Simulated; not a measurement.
# Se4Gd2Ag2, PBE: a self-consistent calculation at fixed positions

Program: an electronic-structure code (development build), plane waves with its own PAW datasets. The cell matches entry 1509364 of the Crystallography Open Database, at 0.982 times its volume per atom.

## Input

Lengths are in Å, energies in eV and positions fractional. Keys for the starting density, mixing and convergence are left out.

```yaml
crystal:
  lattice:
    - [0.0, 7.960523, 0.0]
    - [7.960523, 0.0, 0.0]
    - [3.980261, 3.980261, -6.186548]
  atoms:
    - { symbol: Se, position: [0.77, 0.77, 0.46] }
    - { symbol: Se, position: [0.52, 0.02, 0.96] }
    - { symbol: Gd, position: [0.0, 0.0, 0.0] }
    - { symbol: Gd, position: [0.75, 0.25, 0.5] }
    - { symbol: Ag, position: [0.54, 0.54, 0.92] }
    - { symbol: Ag, position: [0.29, 0.79, 0.42] }
    - { symbol: Se, position: [0.23, 0.23, 0.54] }
    - { symbol: Se, position: [0.98, 0.48, 0.04] }
kpoints:
  mp_grid: { grid: [3, 3, 3], shift: [0.0, 0.0, 0.5] }
magnetization:
  spin_polarized: false
scf:
  occupations: { method: fermi_dirac }
  lower_state_search: "off"
hamiltonian:
  pseudopotentials: { kind: paw }
  xc: pbe
basis:
  ecutwfc: 420
```

## Result

- Free energy: -55709.3127 eV per cell, -6963.6641 eV per atom (its zero depends on the PAW datasets)
- Energy extrapolated to zero smearing: -55708.3832 eV per cell
- Valence electrons: 138
- k-points at the start of the run: 6
- Spin: not polarised

Electrons near each atom are the smooth valence density's integral over a sphere (radii in Å: Se 1.40, Gd 1.40, Ag 1.40). The spheres may overlap, only waves up to 11 Å⁻¹ are summed, and the values aren't ionic charges.

| Atom | Electrons |
|---|---|
| Se 1 | 14.83 |
| Se 2 | 14.83 |
| Gd 3 | 15.65 |
| Gd 4 | 15.65 |
| Ag 5 | 17.69 |
| Ag 6 | 17.69 |
| Se 7 | 14.80 |
| Se 8 | 14.80 |

Long-wave Fourier components of the smooth valence density, as its integral over the cell times exp(-iG·r), in electrons:

| h k l | d, Å | Re | Im |
|---|---|---|---|
| 0 1 0 | 6.695 | 6.74 | 1.80 |
| 1 0 0 | 6.695 | -1.80 | 6.74 |
| 0 1 1 | 6.695 | 6.74 | -1.80 |
| 1 0 1 | 6.695 | -1.80 | -6.74 |
| 1 1 0 | 4.163 | 2.09 | -14.6 |
| 1 -1 1 | 4.163 | 2.09 | 14.6 |
| 1 -1 -1 | 4.163 | 2.09 | -14.6 |
| 1 1 2 | 4.163 | 2.09 | 14.6 |
| 0 2 1 | 3.980 | 106 | 0.00 |
| 2 0 1 | 3.980 | 106 | 0.00 |
| 0 1 -1 | 3.662 | -17.3 | 2.26 |
| 1 0 -1 | 3.662 | 2.26 | 17.3 |
| 0 1 2 | 3.662 | -17.3 | -2.26 |
| 1 0 2 | 3.662 | 2.26 | -17.3 |

This state isn't known to be the ground state.
